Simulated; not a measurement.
# B2Ru3Sm, PBE: a self-consistent calculation at fixed positions

Program: an electronic-structure code (development build), plane waves with its own PAW datasets. The cell is strained, with displaced atoms. It was generated, and needn't be a real material.

## Input

Lengths are in Å, energies in eV and positions fractional. Keys for the starting density, mixing and convergence are left out.

```yaml
crystal:
  lattice:
    - [5.659532, -0.00661, -0.051351]
    - [-2.83549, 4.864756, 0.013826]
    - [-0.0278, -0.007408, 3.068554]
  atoms:
    - { symbol: B, position: [0.343902, 0.670923, 0.024063] }
    - { symbol: B, position: [0.655493, 0.325396, 0.981979] }
    - { symbol: Ru, position: [0.500436, 0.993783, 0.504313], spin: 2.0 }
    - { symbol: Ru, position: [0.487324, 0.489772, 0.488549], spin: -2.0 }
    - { symbol: Ru, position: [0.004165, 0.499471, 0.504662], spin: 2.0 }
    - { symbol: Sm, position: [0.997384, 0.990753, 0.998647], spin: -5.0 }
kpoints:
  mp_grid: { grid: [4, 4, 6], shift: [0.5, 0.5, 0.0] }
magnetization:
  spin_polarized: true
scf:
  occupations: { method: fermi_dirac }
hamiltonian:
  pseudopotentials: { kind: paw }
  xc: pbe
basis:
  ecutwfc: 420
```

## Result

- Free energy: -26194.5088 eV per cell, -4365.7515 eV per atom (its zero depends on the PAW datasets)
- Energy extrapolated to zero smearing: -26194.3472 eV per cell
- Valence electrons: 70
- k-points at the start of the run: 48
- Spin: collinear
- Total spin moment of the cell: about -4.9 μB

Electrons near each atom are the smooth valence density's integral over a sphere (radii in Å: B 1.15, Ru 1.40, Sm 1.40). The spheres may overlap, only waves up to 11 Å⁻¹ are summed, and the values aren't ionic charges. The spin moments are the program's own, from other spheres that don't overlap.

| Atom | Electrons | Spin moment, μB |
|---|---|---|
| B 1 | 3.07 | -0.01 |
| B 2 | 2.96 | -0.01 |
| Ru 3 | 15.39 | 0.20 |
| Ru 4 | 15.38 | 0.19 |
| Ru 5 | 15.28 | 0.25 |
| Sm 6 | 13.81 | -5.45 |

Long-wave Fourier components of the smooth valence density, as its integral over the cell times exp(-iG·r), in electrons:

| h k l | d, Å | Re | Im |
|---|---|---|---|
| 1 -1 0 | 4.896 | -2.89 | 0.65 |
| 1 0 0 | 4.886 | -3.23 | -1.16 |
| 0 1 0 | 4.861 | -2.86 | 0.32 |
| 0 0 1 | 3.068 | -17.7 | -0.14 |
| 2 -1 0 | 2.829 | 1.41 | -0.99 |
| 1 -2 0 | 2.815 | 1.35 | 0.02 |
| 1 1 0 | 2.809 | 1.23 | 1.80 |
| 1 0 -1 | 2.620 | 15.0 | 0.27 |
| 1 -1 -1 | 2.615 | 14.6 | -0.03 |
| 0 1 -1 | 2.600 | 14.5 | -0.02 |
| 0 1 1 | 2.589 | 14.9 | 1.32 |
| 1 -1 1 | 2.584 | 14.9 | -2.01 |
| 1 0 1 | 2.577 | 14.1 | 1.68 |
| 2 -2 0 | 2.448 | 28.9 | -1.41 |

This state isn't known to be the ground state. An open f shell has many self-consistent states, and a run often ends in a higher one.
